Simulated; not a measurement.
# LaNaS2, r2SCAN with spin-orbit coupling: a self-consistent calculation at fixed positions

Program: an electronic-structure code (development build), plane waves with its own PAW datasets. The cell is a known structure type with other elements put in, at an estimated volume. It was generated, and needn't be a real material.

## Input

Lengths are in Å, energies in eV and positions fractional. Keys for the starting density, mixing and convergence are left out.

```yaml
crystal:
  lattice:
    - [3.963883, 0.0, 0.0]
    - [-1.981942, 3.432825, 0.0]
    - [0.0, -2.288547, 6.740782]
  atoms:
    - { symbol: La, position: [0.5, 0.0, 0.5] }
    - { symbol: Na, position: [0.0, 0.0, 0.0] }
    - { symbol: S, position: [0.24146, 0.48292, 0.72438] }
    - { symbol: S, position: [0.75854, 0.51708, 0.27562] }
kpoints:
  mp_grid: { grid: [5, 6, 3], shift: [0.5, 0.5, 0.5] }
magnetization:
  noncollinear: true
  spin_orbit: true
scf:
  occupations: { method: gaussian, width: 0.0987 }
hamiltonian:
  pseudopotentials: { kind: paw_fr }
  xc: r2scan
basis:
  ecutwfc: 500
```

## Result

- Free energy: -9558.2427 eV per cell, -2389.5607 eV per atom (its zero depends on the PAW datasets)
- Energy extrapolated to zero smearing: -9558.2427 eV per cell
- Valence electrons: 32
- k-points at the start of the run: 45
- Spin: spinor wavefunctions, with every site's spin moment under 0.01 μB

Electrons near each atom are the smooth valence density's integral over a sphere (radii in Å: La 1.40, Na 1.40, S 1.32). The spheres may overlap, only waves up to 11 Å⁻¹ are summed, and the values aren't ionic charges.

| Atom | Electrons |
|---|---|
| La 1 | 8.33 |
| Na 2 | 8.24 |
| S 3 | 5.50 |
| S 4 | 5.50 |

Long-wave Fourier components of the smooth valence density, as its integral over the cell times exp(-iG·r), in electrons:

| h k l | d, Å | Re | Im |
|---|---|---|---|
| 0 0 1 | 6.741 | -2.10 | 0.00 |
| 0 1 -1 | 3.384 | 2.51 | 0.00 |
| 1 -1 0 | 3.384 | 2.51 | 0.00 |
| 1 0 0 | 3.384 | 2.51 | 0.00 |
| 0 0 2 | 3.370 | 5.62 | 0.00 |
| 0 1 0 | 3.251 | 5.29 | 0.00 |
| 1 -1 1 | 3.251 | 5.29 | 0.00 |
| 1 0 -1 | 3.251 | 5.29 | 0.00 |
| 0 1 -2 | 2.840 | 15.0 | 0.00 |
| 1 -1 -1 | 2.840 | 15.0 | 0.00 |
| 1 0 1 | 2.840 | 15.0 | 0.00 |
| 0 1 1 | 2.617 | 4.31 | 0.00 |
| 1 0 -2 | 2.617 | 4.31 | 0.00 |
| 1 -1 2 | 2.617 | 4.31 | 0.00 |

This state isn't known to be the ground state.
